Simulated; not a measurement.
# AlSi, r2SCAN: a self-consistent calculation at fixed positions

Program: an electronic-structure code (development build), plane waves with its own PAW datasets. The cell is a known structure type with other elements put in, at an estimated volume, with no exact symmetry. It was generated, and needn't be a real material.

## Input

Lengths are in Å, energies in eV and positions fractional. Keys for the starting density, mixing and convergence are left out.

```yaml
crystal:
  lattice:
    - [-0.0301668, 2.57910735, 2.57801962]
    - [2.54523288, 0.01339836, 2.53445446]
    - [2.5945803, 2.5848896, -0.03594905]
  atoms:
    - { symbol: Al, position: [0.463453, 0.518539, 0.519481] }
    - { symbol: Si, position: [0.950244, 0.048423, 0.001764] }
kpoints:
  mp_grid: { grid: [6, 6, 6], shift: [0.5, 0.5, 0.5] }
magnetization:
  spin_polarized: false
scf:
  occupations: { method: gaussian, width: 0.1376 }
  lower_state_search: "off"
hamiltonian:
  pseudopotentials: { kind: paw }
  xc: r2scan
basis:
  ecutwfc: 500
```

## Result

- Free energy: -1178.6992 eV per cell, -589.3496 eV per atom (its zero depends on the PAW datasets)
- Energy extrapolated to zero smearing: -1178.6937 eV per cell
- Valence electrons: 7
- k-points at the start of the run: 108
- Spin: not polarised

Electrons near each atom are the smooth valence density's integral over a sphere (radii in Å: Al 1.40, Si 1.40). The spheres may overlap, only waves up to 11 Å⁻¹ are summed, and the values aren't ionic charges.

| Atom | Electrons |
|---|---|
| Al 1 | 2.19 |
| Si 2 | 3.38 |

Long-wave Fourier components of the smooth valence density, as its integral over the cell times exp(-iG·r), in electrons:

| h k l | d, Å | Re | Im |
|---|---|---|---|
| 0 0 1 | 3.012 | 0.60 | 0.06 |
| 1 0 0 | 3.003 | 0.56 | 0.23 |
| 1 1 1 | 2.956 | 0.60 | 0.00 |
| 0 1 0 | 2.936 | 0.53 | -0.28 |
| 0 1 1 | 2.584 | 0.71 | -0.22 |
| 1 0 1 | 2.575 | 0.69 | 0.18 |
| 1 1 0 | 2.573 | 0.72 | 0.02 |
| 1 0 -1 | 1.852 | -0.28 | -0.10 |
| 1 1 2 | 1.831 | -0.28 | 0.02 |
| 2 1 1 | 1.823 | -0.28 | -0.07 |
| 0 1 -1 | 1.817 | -0.29 | 0.04 |
| 1 -1 0 | 1.817 | -0.26 | -0.13 |
| 1 2 1 | 1.796 | -0.27 | 0.06 |
| 0 1 2 | 1.573 | -0.05 | 0.04 |

This state isn't known to be the ground state.
